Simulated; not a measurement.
# HfPd, a composed functional: a self-consistent calculation at fixed positions

Program: an electronic-structure code (development build), plane waves with its own PAW datasets. The cell is a crystal's, with a point defect. It was generated, and needn't be a real material.

## Input

Lengths are in Å, energies in eV and positions fractional. Keys for the starting density, mixing and convergence are left out.

```yaml
crystal:
  lattice:
    - [0.040608, 3.138043, 3.179152]
    - [3.282374, -0.045303, 3.265064]
    - [3.185656, 3.127236, 0.051415]
  atoms:
    - { symbol: Hf, position: [0.968969, 0.984809, 0.987388] }
    - { symbol: Pd, position: [0.257794, 0.259919, 0.244248], spin: 1.0 }
kpoints:
  mp_grid: { grid: [5, 5, 5], shift: [0, 0, 0] }
magnetization:
  spin_polarized: true
scf:
  occupations: { method: fermi_dirac, width: 0.0138 }
hamiltonian:
  pseudopotentials: { kind: paw }
  xc: { exchange: pbesol, correlation: pbesol, exx: { coeff: 0.24 } }
basis:
  ecutwfc: 420
```

## Result

- Free energy: -22553.7471 eV per cell, -11276.8735 eV per atom (its zero depends on the PAW datasets)
- Energy extrapolated to zero smearing: -22553.7471 eV per cell
- Valence electrons: 44
- k-points at the start of the run: 63
- Spin: collinear, with every site's spin moment under 0.01 μB

Electrons near each atom are the smooth valence density's integral over a sphere (radii in Å: Hf 1.40, Pd 1.40). The spheres may overlap, only waves up to 11 Å⁻¹ are summed, and the values aren't ionic charges.

| Atom | Electrons |
|---|---|
| Hf 1 | 23.59 |
| Pd 2 | 17.37 |

Long-wave Fourier components of the smooth valence density, as its integral over the cell times exp(-iG·r), in electrons:

| h k l | d, Å | Re | Im |
|---|---|---|---|
| 0 1 0 | 3.768 | 18.5 | -11.7 |
| 1 1 1 | 3.697 | 19.0 | 20.3 |
| 1 0 0 | 3.637 | 18.1 | -9.58 |
| 0 0 1 | 3.620 | 19.5 | -11.7 |
| 0 1 1 | 3.211 | 5.43 | 3.42 |
| 1 1 0 | 3.194 | 5.04 | 6.46 |
| 1 0 1 | 3.155 | 5.02 | 5.01 |
| 1 2 1 | 2.314 | 21.6 | 5.17 |
| 1 -1 0 | 2.270 | 22.6 | 1.48 |
| 0 1 -1 | 2.256 | 22.5 | -0.61 |
| 2 1 1 | 2.233 | 20.2 | 6.29 |
| 1 1 2 | 2.231 | 21.0 | 5.63 |
| 1 0 -1 | 2.218 | 22.0 | 0.84 |
| 0 2 1 | 1.967 | 12.1 | 10.3 |

This state isn't known to be the ground state.
